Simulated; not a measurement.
# Te4O8, PBE: a self-consistent calculation at fixed positions

Program: an electronic-structure code (development build), plane waves with its own PAW datasets. The cell is strained, with displaced atoms. It was generated, and needn't be a real material.

## Input

Lengths are in Å, energies in eV and positions fractional. Keys for the starting density, mixing and convergence are left out.

```yaml
crystal:
  lattice:
    - [4.692448, 0.090048, 0.035738]
    - [0.090048, 4.791577, -0.001004]
    - [0.056827, -0.001597, 7.471556]
  atoms:
    - { symbol: Te, position: [0.033701, 0.058904, 0.009532] }
    - { symbol: Te, position: [0.456398, 0.518653, 0.230585] }
    - { symbol: Te, position: [0.012153, 0.012596, 0.494381] }
    - { symbol: Te, position: [0.465049, 0.484344, 0.753159] }
    - { symbol: O, position: [0.192438, 0.272301, 0.154561] }
    - { symbol: O, position: [0.229525, 0.637199, 0.430039] }
    - { symbol: O, position: [0.942905, 0.700337, 0.673217] }
    - { symbol: O, position: [0.738158, 0.364634, 0.947658] }
    - { symbol: O, position: [0.664071, 0.258348, 0.561371] }
    - { symbol: O, position: [0.720234, 0.871481, 0.312183] }
    - { symbol: O, position: [0.334754, 0.808467, 0.086965] }
    - { symbol: O, position: [0.263078, 0.158138, 0.807917] }
kpoints:
  mp_grid: { grid: [4, 4, 3], shift: [0.0, 0.5, 0.0] }
magnetization:
  spin_polarized: false
scf:
  occupations: { method: fermi_dirac }
  lower_state_search: "off"
hamiltonian:
  pseudopotentials: { kind: paw }
  xc: pbe
basis:
  ecutwfc: 420
```

## Result

- Free energy: -32446.7534 eV per cell, -2703.8961 eV per atom (its zero depends on the PAW datasets)
- Energy extrapolated to zero smearing: -32446.7534 eV per cell
- Valence electrons: 112
- k-points at the start of the run: 24
- Spin: not polarised

Electrons near each atom are the smooth valence density's integral over a sphere (radii in Å: Te 1.40, O 0.95). The spheres may overlap, only waves up to 11 Å⁻¹ are summed, and the values aren't ionic charges.

| Atom | Electrons |
|---|---|
| Te 1 | 15.26 |
| Te 2 | 14.91 |
| Te 3 | 14.17 |
| Te 4 | 14.26 |
| O 5 | 6.11 |
| O 6 | 5.77 |
| O 7 | 5.57 |
| O 8 | 5.74 |
| O 9 | 5.70 |
| O 10 | 5.61 |
| O 11 | 5.91 |
| O 12 | 5.85 |

Long-wave Fourier components of the smooth valence density, as its integral over the cell times exp(-iG·r), in electrons:

| h k l | d, Å | Re | Im |
|---|---|---|---|
| 0 0 1 | 7.471 | 2.16 | -2.28 |
| 0 1 0 | 4.789 | -1.84 | -6.13 |
| 1 0 0 | 4.689 | 0.74 | -12.3 |
| 0 1 -1 | 4.033 | -8.91 | -6.04 |
| 0 1 1 | 4.030 | 7.65 | -12.7 |
| 1 0 1 | 3.999 | -8.02 | -5.41 |
| 1 0 -1 | 3.945 | 1.06 | -9.45 |
| 0 0 2 | 3.736 | 1.34 | -5.56 |
| 1 1 0 | 3.416 | 36.4 | -0.13 |
| 1 -1 0 | 3.289 | 33.5 | 2.27 |
| 1 1 1 | 3.119 | -3.63 | -18.2 |
| 1 1 -1 | 3.095 | 0.03 | -17.7 |
| 1 -1 1 | 3.023 | 21.0 | -0.42 |
| 1 -1 -1 | 2.998 | -13.7 | 1.39 |

This state isn't known to be the ground state.
